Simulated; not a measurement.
# N2B12, r2SCAN: a self-consistent calculation at fixed positions

Program: an electronic-structure code (development build), plane waves with its own PAW datasets. The cell is a slab in vacuum. It was generated, and needn't be a real material.

## Input

Lengths are in Å, energies in eV and positions fractional. Keys for the starting density, mixing and convergence are left out.

```yaml
crystal:
  lattice:
    - [5.028892, 0.0, 0.0]
    - [-0.024442, -3.559327, 0.0]
    - [0.0, 0.0, 21.43697778]
  atoms:
    - { symbol: "N", position: [0.594116, 0.979462, 0.47863563] }
    - { symbol: "N", position: [0.112183, 0.967598, 0.60027597] }
    - { symbol: B, position: [0.082398, 0.179158, 0.47984995] }
    - { symbol: B, position: [0.614432, 0.173208, 0.60348888] }
    - { symbol: B, position: [0.939336, 0.488513, 0.44624428] }
    - { symbol: B, position: [0.446103, 0.460942, 0.56632477] }
    - { symbol: B, position: [0.103348, 0.765755, 0.48351794] }
    - { symbol: B, position: [0.592788, 0.736056, 0.60111154] }
    - { symbol: B, position: [0.716406, 0.497619, 0.39651112] }
    - { symbol: B, position: [0.230728, 0.468228, 0.51738639] }
    - { symbol: B, position: [0.253576, 0.498831, 0.44633984] }
    - { symbol: B, position: [0.746551, 0.470432, 0.56514135] }
    - { symbol: B, position: [0.429247, 0.487955, 0.39735368] }
    - { symbol: B, position: [0.939589, 0.459797, 0.51758275] }
kpoints:
  mp_grid: { grid: [4, 5, 1], shift: [0.0, 0.5, 0.0] }
magnetization:
  spin_polarized: false
scf:
  occupations: { method: gaussian, width: 0.0355 }
  lower_state_search: "off"
hamiltonian:
  pseudopotentials: { kind: paw }
  xc: r2scan
efield:
  axis: 3
  dipole_correction: true
  amplitude: -0.287
basis:
  ecutwfc: 500
```

## Result

- Free energy: -2613.6149 eV per cell, -186.6868 eV per atom (its zero depends on the PAW datasets)
- Energy extrapolated to zero smearing: -2613.6120 eV per cell
- Valence electrons: 46
- k-points at the start of the run: 11
- Spin: not polarised

Electrons near each atom are the smooth valence density's integral over a sphere (radii in Å: N 1.02, B 1.15). The spheres may overlap, only waves up to 11 Å⁻¹ are summed, and the values aren't ionic charges.

| Atom | Electrons |
|---|---|
| N 1 | 4.18 |
| N 2 | 4.12 |
| B 3 | 4.69 |
| B 4 | 3.54 |
| B 5 | 4.49 |
| B 6 | 4.19 |
| B 7 | 4.86 |
| B 8 | 3.80 |
| B 9 | 3.12 |
| B 10 | 4.81 |
| B 11 | 4.71 |
| B 12 | 4.42 |
| B 13 | 3.40 |
| B 14 | 4.83 |

Long-wave Fourier components of the smooth valence density, as its integral over the cell times exp(-iG·r), in electrons:

| h k l | d, Å | Re | Im |
|---|---|---|---|
| 0 0 1 | 21.437 | -41.1 | 2.70 |
| 0 0 2 | 10.719 | 28.6 | -3.93 |
| 0 0 3 | 7.146 | -13.7 | 3.00 |
| 0 0 4 | 5.359 | 1.71 | -0.25 |
| 1 0 0 | 5.029 | -0.02 | -0.47 |
| 1 0 1 | 4.896 | -0.69 | 0.79 |
| 1 0 -1 | 4.896 | -0.47 | 0.67 |
| 1 0 2 | 4.553 | 2.37 | -1.21 |
| 1 0 -2 | 4.553 | 1.67 | -1.50 |
| 0 0 5 | 4.287 | 4.27 | -3.17 |
| 1 0 3 | 4.112 | -4.19 | 1.24 |
| 1 0 -3 | 4.112 | -2.72 | 2.60 |
| 1 0 4 | 3.667 | 5.28 | -0.75 |
| 1 0 -4 | 3.667 | 2.96 | -3.45 |

This state isn't known to be the ground state.
